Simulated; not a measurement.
# Sm2Pt4, r2SCAN: a self-consistent calculation at fixed positions

Program: an electronic-structure code (development build), plane waves with its own PAW datasets. The cell matches entry 1537935 of the Crystallography Open Database, at 1.010 times its volume per atom.

## Input

Lengths are in Å, energies in eV and positions fractional. Keys for the starting density, mixing and convergence are left out.

```yaml
crystal:
  lattice:
    - [0.0, 3.84327031, 3.84327031]
    - [3.84327031, 0.0, 3.84327031]
    - [3.84327031, 3.84327031, 0.0]
  atoms:
    - { symbol: Sm, position: [0.0, 0.0, 0.0] }
    - { symbol: Sm, position: [0.25, 0.25, 0.25] }
    - { symbol: Pt, position: [0.625, 0.625, 0.625] }
    - { symbol: Pt, position: [0.125, 0.625, 0.625] }
    - { symbol: Pt, position: [0.625, 0.625, 0.125] }
    - { symbol: Pt, position: [0.625, 0.125, 0.625] }
kpoints:
  mp_grid: { grid: [4, 4, 4], shift: [0.0, 0.0, 0.0] }
magnetization:
  spin_polarized: false
scf:
  occupations: { method: fermi_dirac }
  lower_state_search: standard
hamiltonian:
  pseudopotentials: { kind: paw }
  xc: r2scan
basis:
  ecutwfc: 500
```

## Result

- Free energy: -66660.4163 eV per cell, -11110.0694 eV per atom (its zero depends on the PAW datasets)
- Energy extrapolated to zero smearing: -66660.2452 eV per cell
- Valence electrons: 104
- k-points at the start of the run: 36 (the crystal's symmetry wasn't imposed)
- Spin: not polarised

Electrons near each atom are the smooth valence density's integral over a sphere (radii in Å: Sm 1.40, Pt 1.40). The spheres may overlap, only waves up to 11 Å⁻¹ are summed, and the values aren't ionic charges.

| Atom | Electrons |
|---|---|
| Sm 1 | 13.77 |
| Sm 2 | 13.77 |
| Pt 3 | 17.16 |
| Pt 4 | 17.16 |
| Pt 5 | 17.16 |
| Pt 6 | 17.16 |

Long-wave Fourier components of the smooth valence density, as its integral over the cell times exp(-iG·r), in electrons:

| h k l | d, Å | Re | Im |
|---|---|---|---|
| 1 1 1 | 4.438 | -8.43 | -8.42 |
| 0 0 1 | 4.438 | -8.42 | 8.43 |
| 0 1 0 | 4.438 | -8.42 | 8.43 |
| 1 0 0 | 4.438 | -8.43 | 8.42 |
| 1 1 2 | 2.718 | 15.5 | 0.01 |
| 1 2 1 | 2.718 | 15.5 | 0.01 |
| 1 -1 0 | 2.718 | 15.5 | -0.01 |
| 2 1 1 | 2.718 | 15.5 | 0.00 |
| 0 1 -1 | 2.718 | 15.5 | 0.00 |
| 1 0 -1 | 2.718 | 15.5 | -0.01 |
| 0 1 2 | 2.318 | 17.9 | 17.9 |
| 0 2 1 | 2.318 | 17.9 | 17.9 |
| 1 0 2 | 2.318 | 17.9 | 17.9 |
| 1 2 2 | 2.318 | 17.9 | -17.9 |

This state isn't known to be the ground state.
